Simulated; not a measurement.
# TeFe6Mg, r2SCAN: a self-consistent calculation at fixed positions

Program: an electronic-structure code (development build), plane waves with its own PAW datasets. The cell is a known structure type with other elements put in, at an estimated volume. It was generated, and needn't be a real material.

## Input

Lengths are in Å, energies in eV and positions fractional. Keys for the starting density, mixing and convergence are left out.

```yaml
crystal:
  lattice:
    - [5.58909, 0.0, 0.0]
    - [-2.794545, 4.840299, 0.0]
    - [0.0, -3.226862, 4.809626]
  atoms:
    - { symbol: Te, position: [0.0, 0.0, 0.0] }
    - { symbol: Fe, position: [0.245, 0.9, 0.76] }
    - { symbol: Fe, position: [0.86, 0.105, 0.76] }
    - { symbol: Fe, position: [0.655, 0.515, 0.76] }
    - { symbol: Fe, position: [0.755, 0.1, 0.24] }
    - { symbol: Fe, position: [0.14, 0.895, 0.24] }
    - { symbol: Fe, position: [0.345, 0.485, 0.24] }
    - { symbol: Mg, position: [0.5, 0.0, 0.5] }
kpoints:
  mp_grid: { grid: [4, 5, 4], shift: [0.0, 0.5, 0.0] }
magnetization:
  spin_polarized: false
scf:
  occupations: { method: fermi_dirac }
  lower_state_search: "off"
hamiltonian:
  pseudopotentials: { kind: paw }
  xc: r2scan
basis:
  ecutwfc: 500
```

## Result

- Free energy: -35807.3102 eV per cell, -4475.9138 eV per atom (its zero depends on the PAW datasets)
- Energy extrapolated to zero smearing: -35806.9207 eV per cell
- Valence electrons: 122
- k-points at the start of the run: 42
- Spin: not polarised

Electrons near each atom are the smooth valence density's integral over a sphere (radii in Å: Te 1.40, Fe 1.40, Mg 1.40). The spheres may overlap, only waves up to 11 Å⁻¹ are summed, and the values aren't ionic charges.

| Atom | Electrons |
|---|---|
| Te 1 | 16.80 |
| Fe 2 | 16.01 |
| Fe 3 | 16.01 |
| Fe 4 | 16.01 |
| Fe 5 | 16.01 |
| Fe 6 | 16.01 |
| Fe 7 | 16.01 |
| Mg 8 | 10.64 |

Long-wave Fourier components of the smooth valence density, as its integral over the cell times exp(-iG·r), in electrons:

| h k l | d, Å | Re | Im |
|---|---|---|---|
| 0 0 1 | 4.810 | 9.38 | 0.00 |
| 1 0 0 | 4.589 | 6.93 | 0.00 |
| 1 -1 0 | 4.589 | 6.93 | 0.00 |
| 0 1 -1 | 4.589 | 6.93 | 0.00 |
| 1 0 -1 | 4.019 | 35.6 | 0.00 |
| 1 -1 1 | 4.019 | 35.6 | 0.00 |
| 0 1 0 | 4.019 | 35.6 | 0.00 |
| 1 0 1 | 2.892 | 2.80 | 0.00 |
| 1 -1 -1 | 2.892 | 2.80 | 0.00 |
| 0 1 -2 | 2.892 | 2.80 | 0.00 |
| 2 -1 0 | 2.795 | -13.0 | 0.00 |
| 1 1 -1 | 2.795 | -13.0 | 0.00 |
| 1 -2 1 | 2.795 | -13.0 | 0.00 |
| 0 1 1 | 2.479 | 0.71 | 0.00 |

This state isn't known to be the ground state.
